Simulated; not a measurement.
# Y4I4Br4, PBE: a self-consistent calculation at fixed positions

Program: an electronic-structure code (development build), plane waves with its own PAW datasets. The cell is a known structure type with other elements put in, at an estimated volume. It was generated, and needn't be a real material.

## Input

Lengths are in Å, energies in eV and positions fractional. Keys for the starting density, mixing and convergence are left out.

```yaml
crystal:
  lattice:
    - [8.191094, 0.0, 0.0]
    - [0.0, 4.637801, 0.0]
    - [0.0, 0.0, 9.586915]
  atoms:
    - { symbol: "Y", position: [0.72653, 0.75, 0.37198] }
    - { symbol: "Y", position: [0.77347, 0.25, 0.87198] }
    - { symbol: "Y", position: [0.22653, 0.75, 0.12802] }
    - { symbol: "Y", position: [0.27347, 0.25, 0.62802] }
    - { symbol: I, position: [0.02693, 0.25, 0.33271] }
    - { symbol: I, position: [0.47307, 0.75, 0.83271] }
    - { symbol: I, position: [0.52693, 0.25, 0.16729] }
    - { symbol: I, position: [0.97307, 0.75, 0.66729] }
    - { symbol: Br, position: [0.6442, 0.25, 0.5642] }
    - { symbol: Br, position: [0.8558, 0.75, 0.0642] }
    - { symbol: Br, position: [0.1442, 0.25, 0.9358] }
    - { symbol: Br, position: [0.3558, 0.75, 0.4358] }
kpoints:
  mp_grid: { grid: [3, 4, 2], shift: [0.5, 0.5, 0.0] }
magnetization:
  spin_polarized: false
scf:
  occupations: { method: fermi_dirac }
  lower_state_search: "off"
hamiltonian:
  pseudopotentials: { kind: paw }
  xc: pbe
basis:
  ecutwfc: 420
```

## Result

- Free energy: -56592.8477 eV per cell, -4716.0706 eV per atom (its zero depends on the PAW datasets)
- Energy extrapolated to zero smearing: -56592.6036 eV per cell
- Valence electrons: 140
- k-points at the start of the run: 8
- Spin: not polarised

Electrons near each atom are the smooth valence density's integral over a sphere (radii in Å: Y 1.40, I 1.40, Br 1.40). The spheres may overlap, only waves up to 11 Å⁻¹ are summed, and the values aren't ionic charges.

| Atom | Electrons |
|---|---|
| Y 1 | 8.76 |
| Y 2 | 8.76 |
| Y 3 | 8.76 |
| Y 4 | 8.76 |
| I 5 | 15.10 |
| I 6 | 15.10 |
| I 7 | 15.10 |
| I 8 | 15.10 |
| Br 9 | 6.12 |
| Br 10 | 6.12 |
| Br 11 | 6.12 |
| Br 12 | 6.12 |

Long-wave Fourier components of the smooth valence density, as its integral over the cell times exp(-iG·r), in electrons:

| h k l | d, Å | Re | Im |
|---|---|---|---|
| 1 0 1 | 6.228 | -12.5 | 0.00 |
| 1 0 -1 | 6.228 | -12.5 | 0.00 |
| 0 0 2 | 4.793 | -14.9 | 0.00 |
| 0 1 1 | 4.175 | -16.9 | 0.00 |
| 0 1 -1 | 4.175 | 16.9 | 0.00 |
| 1 0 2 | 4.137 | -10.3 | 0.00 |
| 1 0 -2 | 4.137 | 10.3 | 0.00 |
| 2 0 0 | 4.096 | 16.9 | 0.00 |
| 2 0 1 | 3.766 | -13.2 | 0.00 |
| 2 0 -1 | 3.766 | 13.2 | 0.00 |
| 1 1 1 | 3.720 | 10.2 | 0.00 |
| 1 1 -1 | 3.720 | 10.2 | 0.00 |
| 1 -1 1 | 3.720 | -10.2 | 0.00 |
| 1 -1 -1 | 3.720 | -10.2 | 0.00 |

This state isn't known to be the ground state.
